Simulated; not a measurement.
# YbMn2Bi2, a composed functional: a self-consistent calculation at fixed positions

Program: an electronic-structure code (development build), plane waves with its own PAW datasets. The cell is a known structure type with other elements put in, then strained and with its atoms displaced. It was generated, and needn't be a real material.

## Input

Lengths are in Å, energies in eV and positions fractional. Keys for the starting density, mixing and convergence are left out.

```yaml
crystal:
  lattice:
    - [4.590417, -0.072049, 0.006122]
    - [-2.357605, 3.959548, -0.000878]
    - [0.01007, 0.004147, 7.313964]
  atoms:
    - { symbol: Yb, position: [0.076164, 0.014163, 0.961625] }
    - { symbol: Mn, position: [0.361525, 0.651875, 0.619643] }
    - { symbol: Mn, position: [0.663585, 0.353039, 0.413633] }
    - { symbol: Bi, position: [0.298392, 0.593509, 0.29009] }
    - { symbol: Bi, position: [0.624208, 0.329475, 0.76312] }
kpoints:
  mp_grid: { grid: [5, 5, 3], shift: [0.5, 0.0, 0.5] }
magnetization:
  spin_polarized: false
scf:
  occupations: { method: fermi_dirac }
  lower_state_search: "off"
hamiltonian:
  pseudopotentials: { kind: paw }
  xc:
    exchange: { pbe: { weight: 1.0, kappa: 0.971, mu: 0.2789 } }
    correlation: pbesol
basis:
  ecutwfc: 420
```

## Result

- Free energy: -46783.2861 eV per cell, -9356.6572 eV per atom (its zero depends on the PAW datasets)
- Energy extrapolated to zero smearing: -46783.0939 eV per cell
- Valence electrons: 84
- k-points at the start of the run: 38
- Spin: not polarised

Electrons near each atom are the smooth valence density's integral over a sphere (radii in Å: Yb 1.40, Mn 1.40, Bi 1.40). The spheres may overlap, only waves up to 11 Å⁻¹ are summed, and the values aren't ionic charges.

| Atom | Electrons |
|---|---|
| Yb 1 | 22.12 |
| Mn 2 | 14.41 |
| Mn 3 | 14.33 |
| Bi 4 | 13.09 |
| Bi 5 | 13.22 |

Long-wave Fourier components of the smooth valence density, as its integral over the cell times exp(-iG·r), in electrons:

| h k l | d, Å | Re | Im |
|---|---|---|---|
| 0 0 1 | 7.314 | -2.99 | 8.00 |
| 1 -1 0 | 4.016 | 4.31 | -6.75 |
| 0 1 0 | 3.922 | -8.70 | -4.74 |
| 1 0 0 | 3.907 | -7.44 | -10.1 |
| 0 0 2 | 3.657 | 4.56 | 13.4 |
| 1 -1 1 | 3.523 | 28.3 | -4.43 |
| 1 -1 -1 | 3.518 | 16.0 | -12.7 |
| 0 1 1 | 3.458 | 31.6 | 3.77 |
| 0 1 -1 | 3.455 | 26.9 | -8.79 |
| 1 0 1 | 3.450 | 23.7 | -9.23 |
| 1 0 -1 | 3.442 | 27.5 | -5.23 |
| 1 -1 2 | 2.707 | 32.5 | -3.38 |
| 1 -1 -2 | 2.702 | -3.55 | -12.6 |
| 0 1 2 | 2.676 | 33.1 | 2.60 |

This state isn't known to be the ground state.
